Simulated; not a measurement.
# Ru4O8, a composed functional: a self-consistent calculation at fixed positions

Program: an electronic-structure code (development build), plane waves with its own PAW datasets. The cell is a slab in vacuum. It was generated, and needn't be a real material.

## Input

Lengths are in Å, energies in eV and positions fractional. Keys for the starting density, mixing and convergence are left out.

```yaml
crystal:
  lattice:
    - [7.005532, 0.0, 0.0]
    - [3.512006, -6.054365, 0.0]
    - [0.0, 0.0, 19.02183721]
  atoms:
    - { symbol: Ru, position: [0.171607, 0.166906, 0.50307014] }
    - { symbol: Ru, position: [0.159182, 0.667394, 0.50044179] }
    - { symbol: Ru, position: [0.662953, 0.682189, 0.49884109] }
    - { symbol: Ru, position: [0.658343, 0.163509, 0.49995134] }
    - { symbol: O, position: [0.403206, 0.396569, 0.44813924] }
    - { symbol: O, position: [0.82618, 0.337785, 0.50894343] }
    - { symbol: O, position: [0.200199, 0.905788, 0.44685484] }
    - { symbol: O, position: [0.90047, 0.692522, 0.44888069] }
    - { symbol: O, position: [0.933421, 0.9296, 0.55243637] }
    - { symbol: O, position: [0.501222, 0.005525, 0.49095156] }
    - { symbol: O, position: [0.138031, 0.429134, 0.55213608] }
    - { symbol: O, position: [0.431719, 0.640694, 0.55314516] }
kpoints:
  mp_grid: { grid: [3, 3, 1], shift: [0.0, 0.0, 0.0] }
magnetization:
  spin_polarized: false
scf:
  occupations: { method: methfessel_paxton, width: 0.0157 }
  lower_state_search: "off"
hamiltonian:
  pseudopotentials: { kind: paw }
  xc: { exchange: { b88: 0.32, pbe: 0.68 }, correlation: lyp }
efield:
  axis: 3
  dipole_correction: true
basis:
  ecutwfc: 420
```

## Result

- Free energy: -28058.4020 eV per cell, -2338.2002 eV per atom (its zero depends on the PAW datasets)
- Energy extrapolated to zero smearing: -28058.4013 eV per cell
- Valence electrons: 112
- k-points at the start of the run: 5
- Spin: not polarised

Electrons near each atom are the smooth valence density's integral over a sphere (radii in Å: Ru 1.40, O 0.95). The spheres may overlap, only waves up to 11 Å⁻¹ are summed, and the values aren't ionic charges.

| Atom | Electrons |
|---|---|
| Ru 1 | 14.98 |
| Ru 2 | 15.26 |
| Ru 3 | 15.04 |
| Ru 4 | 15.08 |
| O 5 | 5.52 |
| O 6 | 5.58 |
| O 7 | 5.48 |
| O 8 | 5.56 |
| O 9 | 5.52 |
| O 10 | 5.72 |
| O 11 | 5.54 |
| O 12 | 5.48 |

Long-wave Fourier components of the smooth valence density, as its integral over the cell times exp(-iG·r), in electrons:

| h k l | d, Å | Re | Im |
|---|---|---|---|
| 0 0 1 | 19.022 | -109 | 0.28 |
| 0 0 2 | 9.511 | 99.0 | -0.52 |
| 0 0 3 | 6.341 | -85.0 | 0.69 |
| 1 1 0 | 6.068 | -0.19 | 5.98 |
| 1 0 0 | 6.060 | 1.62 | -5.02 |
| 0 1 0 | 6.054 | -1.26 | 5.13 |
| 1 1 1 | 5.781 | 1.12 | -4.36 |
| 1 1 -1 | 5.781 | -0.15 | -6.55 |
| 1 0 1 | 5.774 | -1.62 | 5.73 |
| 1 0 -1 | 5.774 | -1.05 | 3.15 |
| 0 1 1 | 5.769 | 1.68 | -5.54 |
| 0 1 -1 | 5.769 | 0.28 | -3.59 |
| 1 1 2 | 5.115 | -2.53 | 1.94 |
| 1 1 -2 | 5.115 | -0.09 | 6.06 |

This state isn't known to be the ground state.
